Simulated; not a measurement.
# K2S8Ce2Si2, PBE: a self-consistent calculation at fixed positions

Program: an electronic-structure code (development build), plane waves with its own PAW datasets. The cell is strained, with displaced atoms. It was generated, and needn't be a real material.

## Input

Lengths are in Å, energies in eV and positions fractional. Keys for the starting density, mixing and convergence are left out.

```yaml
crystal:
  lattice:
    - [6.784921, -0.057808, -0.146999]
    - [-0.058434, 6.91849, 0.060253]
    - [-2.906628, 0.098823, 8.247204]
  atoms:
    - { symbol: K, position: [0.72275, 0.248737, 0.928182] }
    - { symbol: K, position: [0.283506, 0.74547, 0.074004] }
    - { symbol: S, position: [0.980683, 0.975052, 0.257075] }
    - { symbol: S, position: [0.995809, 0.494382, 0.74176] }
    - { symbol: S, position: [0.00512, 0.984686, 0.729034] }
    - { symbol: S, position: [0.997052, 0.477487, 0.282128] }
    - { symbol: Ce, position: [0.774107, 0.28478, 0.435482] }
    - { symbol: Ce, position: [0.235782, 0.763058, 0.54368] }
    - { symbol: Si, position: [0.193237, 0.235548, 0.314605] }
    - { symbol: Si, position: [0.770383, 0.777328, 0.687276] }
    - { symbol: S, position: [0.389131, 0.236079, 0.174735] }
    - { symbol: S, position: [0.576735, 0.760733, 0.828058] }
    - { symbol: S, position: [0.401721, 0.246514, 0.567469] }
    - { symbol: S, position: [0.624625, 0.765227, 0.444965] }
kpoints:
  mp_grid: { grid: [3, 3, 3], shift: [0.5, 0.5, 0.5] }
magnetization:
  spin_polarized: false
scf:
  occupations: { method: fermi_dirac }
  lower_state_search: "off"
hamiltonian:
  pseudopotentials: { kind: paw }
  xc: pbe
basis:
  ecutwfc: 420
```

## Result

- Free energy: -24732.9298 eV per cell, -1766.6378 eV per atom (its zero depends on the PAW datasets)
- Energy extrapolated to zero smearing: -24732.5844 eV per cell
- Valence electrons: 98
- k-points at the start of the run: 14
- Spin: not polarised

Electrons near each atom are the smooth valence density's integral over a sphere (radii in Å: K 1.40, S 1.32, Ce 1.40, Si 1.40). The spheres may overlap, only waves up to 11 Å⁻¹ are summed, and the values aren't ionic charges.

| Atom | Electrons |
|---|---|
| K 1 | 7.81 |
| K 2 | 7.80 |
| S 3 | 5.35 |
| S 4 | 5.26 |
| S 5 | 5.45 |
| S 6 | 5.52 |
| Ce 7 | 9.24 |
| Ce 8 | 9.22 |
| Si 9 | 4.03 |
| Si 10 | 4.20 |
| S 11 | 5.44 |
| S 12 | 5.46 |
| S 13 | 5.36 |
| S 14 | 5.50 |

Long-wave Fourier components of the smooth valence density, as its integral over the cell times exp(-iG·r), in electrons:

| h k l | d, Å | Re | Im |
|---|---|---|---|
| 0 0 1 | 8.181 | -14.7 | -0.81 |
| 0 1 0 | 6.917 | 0.73 | 0.49 |
| 1 0 0 | 6.350 | 4.92 | 0.52 |
| 1 0 -1 | 6.182 | 3.39 | 0.95 |
| 0 1 1 | 5.328 | -8.10 | 0.26 |
| 0 1 -1 | 5.237 | 9.57 | -1.29 |
| 1 -1 0 | 4.701 | -14.5 | -0.61 |
| 1 -1 -1 | 4.662 | -0.30 | 2.00 |
| 1 1 0 | 4.655 | 12.3 | -2.42 |
| 1 1 -1 | 4.558 | 2.43 | 1.91 |
| 1 0 1 | 4.331 | -9.23 | -1.71 |
| 1 0 -2 | 4.173 | 6.17 | -2.13 |
| 0 0 2 | 4.091 | 1.38 | 1.42 |
| 1 1 1 | 3.675 | 3.78 | 1.24 |

This state isn't known to be the ground state.
